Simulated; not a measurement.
# KGdS2, PBE: a self-consistent calculation at fixed positions

Program: an electronic-structure code (development build), plane waves with its own PAW datasets. The cell is disordered. It was generated, and needn't be a real material.

## Input

Lengths are in Å, energies in eV and positions fractional. Keys for the starting density, mixing and convergence are left out.

```yaml
crystal:
  lattice:
    - [4.376617, 0.2064, -0.599212]
    - [-0.25345, 4.997779, 1.008964]
    - [0.749256, -0.028528, 4.882839]
  atoms:
    - { symbol: K, position: [0.648688, 0.685189, 0.967272] }
    - { symbol: Gd, position: [0.155159, 0.215276, 0.782352] }
    - { symbol: S, position: [0.661498, 0.206152, 0.401033] }
    - { symbol: S, position: [0.079888, 0.735248, 0.43325] }
kpoints:
  mp_grid: { grid: [4, 4, 4], shift: [0.0, 0.5, 0.5] }
magnetization:
  spin_polarized: false
scf:
  occupations: { method: fermi_dirac }
  lower_state_search: "off"
hamiltonian:
  pseudopotentials: { kind: paw }
  xc: pbe
basis:
  ecutwfc: 420
```

## Result

- Free energy: -12670.4885 eV per cell, -3167.6221 eV per atom (its zero depends on the PAW datasets)
- Energy extrapolated to zero smearing: -12670.0290 eV per cell
- Valence electrons: 39
- k-points at the start of the run: 32
- Spin: not polarised

Electrons near each atom are the smooth valence density's integral over a sphere (radii in Å: K 1.40, Gd 1.40, S 1.32). The spheres may overlap, only waves up to 11 Å⁻¹ are summed, and the values aren't ionic charges.

| Atom | Electrons |
|---|---|
| K 1 | 7.89 |
| Gd 2 | 15.77 |
| S 3 | 5.18 |
| S 4 | 5.16 |

Long-wave Fourier components of the smooth valence density, as its integral over the cell times exp(-iG·r), in electrons:

| h k l | d, Å | Re | Im |
|---|---|---|---|
| 0 1 0 | 5.017 | 1.11 | -7.29 |
| 0 0 1 | 4.856 | 1.49 | 10.6 |
| 1 0 0 | 4.419 | 5.12 | -4.33 |
| 0 1 1 | 3.860 | 8.02 | 4.29 |
| 1 -1 0 | 3.373 | 11.3 | 1.99 |
| 1 0 1 | 3.304 | 6.23 | 7.14 |
| 1 1 0 | 3.262 | -7.23 | -7.87 |
| 1 0 -1 | 3.234 | -12.0 | -3.76 |
| 0 1 -1 | 3.208 | -11.1 | 0.64 |
| 1 -1 -1 | 2.919 | 15.1 | -8.04 |
| 1 1 1 | 2.895 | 4.07 | -18.0 |
| 1 -1 1 | 2.642 | 4.02 | 14.7 |
| 1 1 -1 | 2.553 | -13.7 | -0.02 |
| 0 2 0 | 2.508 | -14.3 | -8.15 |

This state isn't known to be the ground state.
